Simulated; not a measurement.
# IrF6W, PBEsol: a self-consistent calculation at fixed positions

Program: an electronic-structure code (development build), plane waves with its own PAW datasets. The cell is a known structure type with other elements put in, at an estimated volume. It was generated, and needn't be a real material.

## Input

Lengths are in Å, energies in eV and positions fractional. Keys for the starting density, mixing and convergence are left out.

```yaml
crystal:
  lattice:
    - [3.41633416, 1.97242539, 2.24248072]
    - [-3.41633416, 1.97242539, 2.24248072]
    - [0.0, -3.94484088, 2.24248072]
  atoms:
    - { symbol: Ir, position: [0.0, 0.0, 0.0], spin: 1, spin_axis: [0.35629, -0.6171, 0.7016] }
    - { symbol: F, position: [0.2369, 0.3236, 0.9315] }
    - { symbol: F, position: [0.9315, 0.2369, 0.3236] }
    - { symbol: F, position: [0.3236, 0.9315, 0.2369] }
    - { symbol: F, position: [0.7631, 0.6764, 0.0685] }
    - { symbol: F, position: [0.0685, 0.7631, 0.6764] }
    - { symbol: F, position: [0.6764, 0.0685, 0.7631] }
    - { symbol: W, position: [0.5, 0.5001, 0.5], spin: 1, spin_axis: [0.32002, 0.92383, -0.21006] }
kpoints:
  mp_grid: { grid: [4, 4, 4], shift: [0.0, 0.0, 0.0] }
magnetization:
  noncollinear: true
  spin_orbit: false
scf:
  occupations: { method: fermi_dirac }
hamiltonian:
  pseudopotentials: { kind: paw }
  xc: pbesol
basis:
  ecutwfc: 420
```

## Result

- Free energy: -26846.4927 eV per cell, -3355.8116 eV per atom (its zero depends on the PAW datasets)
- Energy extrapolated to zero smearing: -26846.4236 eV per cell
- Valence electrons: 73
- k-points at the start of the run: 36
- Spin: spinor wavefunctions
- Total spin moment of the cell: about (1.0, 2.8, -0.6) μB

Electrons near each atom are the smooth valence density's integral over a sphere (radii in Å: Ir 1.40, F 0.96, W 1.40). The spheres may overlap, only waves up to 11 Å⁻¹ are summed, and the values aren't ionic charges. The spin moments are the program's own, under a smooth weight round each atom that overlaps its neighbours', so an atom can show some of a neighbour's spin and they needn't add up to the total.

| Atom | Electrons | Spin moment (x, y, z), μB |
|---|---|---|
| Ir 1 | 18.57 | -0.13, -0.38, 0.09 |
| F 2 | 6.82 | 0.00, 0.00, 0.00 |
| F 3 | 6.82 | 0.00, 0.00, 0.00 |
| F 4 | 6.82 | 0.00, 0.00, 0.00 |
| F 5 | 6.82 | 0.00, 0.00, 0.00 |
| F 6 | 6.82 | 0.00, 0.00, 0.00 |
| F 7 | 6.82 | 0.00, 0.00, 0.00 |
| W 8 | 11.74 | 0.76, 2.21, -0.51 |

Long-wave Fourier components of the smooth valence density, as its integral over the cell times exp(-iG·r), in electrons:

| h k l | d, Å | Re | Im |
|---|---|---|---|
| 1 0 0 | 4.443 | 9.68 | 0.00 |
| 0 1 0 | 4.443 | 9.68 | 0.01 |
| 0 0 1 | 4.443 | 9.68 | 0.00 |
| 0 1 -1 | 3.416 | 16.1 | -0.01 |
| 1 0 -1 | 3.416 | 16.1 | 0.00 |
| 1 -1 0 | 3.416 | 16.1 | 0.01 |
| 1 1 0 | 2.924 | 11.6 | 0.00 |
| 1 0 1 | 2.924 | 11.6 | 0.00 |
| 0 1 1 | 2.924 | 11.6 | 0.00 |
| 1 1 -1 | 2.708 | 11.1 | 0.00 |
| 1 -1 1 | 2.708 | 11.1 | 0.00 |
| 1 -1 -1 | 2.708 | 11.1 | 0.00 |
| 1 1 1 | 2.243 | -24.6 | 0.00 |
| 2 0 0 | 2.222 | 3.62 | 0.00 |

This state isn't known to be the ground state.
